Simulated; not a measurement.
# Bi2Cd2V2Se4, r2SCAN: a self-consistent calculation at fixed positions

Program: an electronic-structure code (development build), plane waves with its own PAW datasets. The cell is a known structure type with other elements put in, at an estimated volume. It was generated, and needn't be a real material.

## Input

Lengths are in Å, energies in eV and positions fractional. Keys for the starting density, mixing and convergence are left out.

```yaml
crystal:
  lattice:
    - [0.0, 3.845157, 0.0]
    - [6.264432, -1.922578, 0.0]
    - [0.143597, 0.0, -9.348537]
  atoms:
    - { symbol: Bi, position: [0.28679, 0.57358, 0.31286] }
    - { symbol: Bi, position: [0.71321, 0.42642, 0.68714] }
    - { symbol: Cd, position: [0.0, 0.0, 0.5] }
    - { symbol: Cd, position: [0.0, 0.0, 0.0] }
    - { symbol: V, position: [0.36088, 0.72176, 0.9234] }
    - { symbol: V, position: [0.63912, 0.27824, 0.0766] }
    - { symbol: Se, position: [0.92128, 0.84256, 0.25835] }
    - { symbol: Se, position: [0.07872, 0.15744, 0.74165] }
    - { symbol: Se, position: [0.35803, 0.71606, 0.55798] }
    - { symbol: Se, position: [0.64197, 0.28394, 0.44202] }
kpoints:
  mp_grid: { grid: [5, 3, 2], shift: [0.5, 0.0, 0.0] }
magnetization:
  spin_polarized: false
scf:
  occupations: { method: fermi_dirac }
  lower_state_search: "off"
hamiltonian:
  pseudopotentials: { kind: paw }
  xc: r2scan
basis:
  ecutwfc: 500
```

## Result

- Free energy: -69095.8433 eV per cell, -6909.5843 eV per atom (its zero depends on the PAW datasets)
- Energy extrapolated to zero smearing: -69095.6330 eV per cell
- Valence electrons: 160
- k-points at the start of the run: 16
- Spin: not polarised

Electrons near each atom are the smooth valence density's integral over a sphere (radii in Å: Bi 1.40, Cd 1.40, V 1.40, Se 1.40). The spheres may overlap, only waves up to 11 Å⁻¹ are summed, and the values aren't ionic charges.

| Atom | Electrons |
|---|---|
| Bi 1 | 13.00 |
| Bi 2 | 13.00 |
| Cd 3 | 19.04 |
| Cd 4 | 19.09 |
| V 5 | 11.61 |
| V 6 | 11.61 |
| Se 7 | 15.32 |
| Se 8 | 15.32 |
| Se 9 | 15.35 |
| Se 10 | 15.35 |

Long-wave Fourier components of the smooth valence density, as its integral over the cell times exp(-iG·r), in electrons:

| h k l | d, Å | Re | Im |
|---|---|---|---|
| 0 0 1 | 9.348 | -18.9 | 0.00 |
| 0 1 0 | 6.264 | 19.2 | 0.00 |
| 0 1 1 | 5.241 | 22.6 | 0.00 |
| 0 1 -1 | 5.167 | -3.73 | 0.00 |
| 0 0 2 | 4.674 | 23.3 | 0.00 |
| 0 1 2 | 3.774 | 16.0 | 0.00 |
| 0 1 -2 | 3.719 | 30.8 | 0.00 |
| 1 0 0 | 3.676 | 20.1 | 0.00 |
| 1 -1 0 | 3.676 | 20.1 | 0.00 |
| 1 0 1 | 3.426 | 12.1 | 0.00 |
| 1 -1 -1 | 3.426 | 12.1 | 0.00 |
| 1 -1 1 | 3.416 | -3.82 | 0.00 |
| 1 0 -1 | 3.416 | -3.83 | 0.00 |
| 0 2 0 | 3.132 | -7.56 | 0.00 |

This state isn't known to be the ground state.
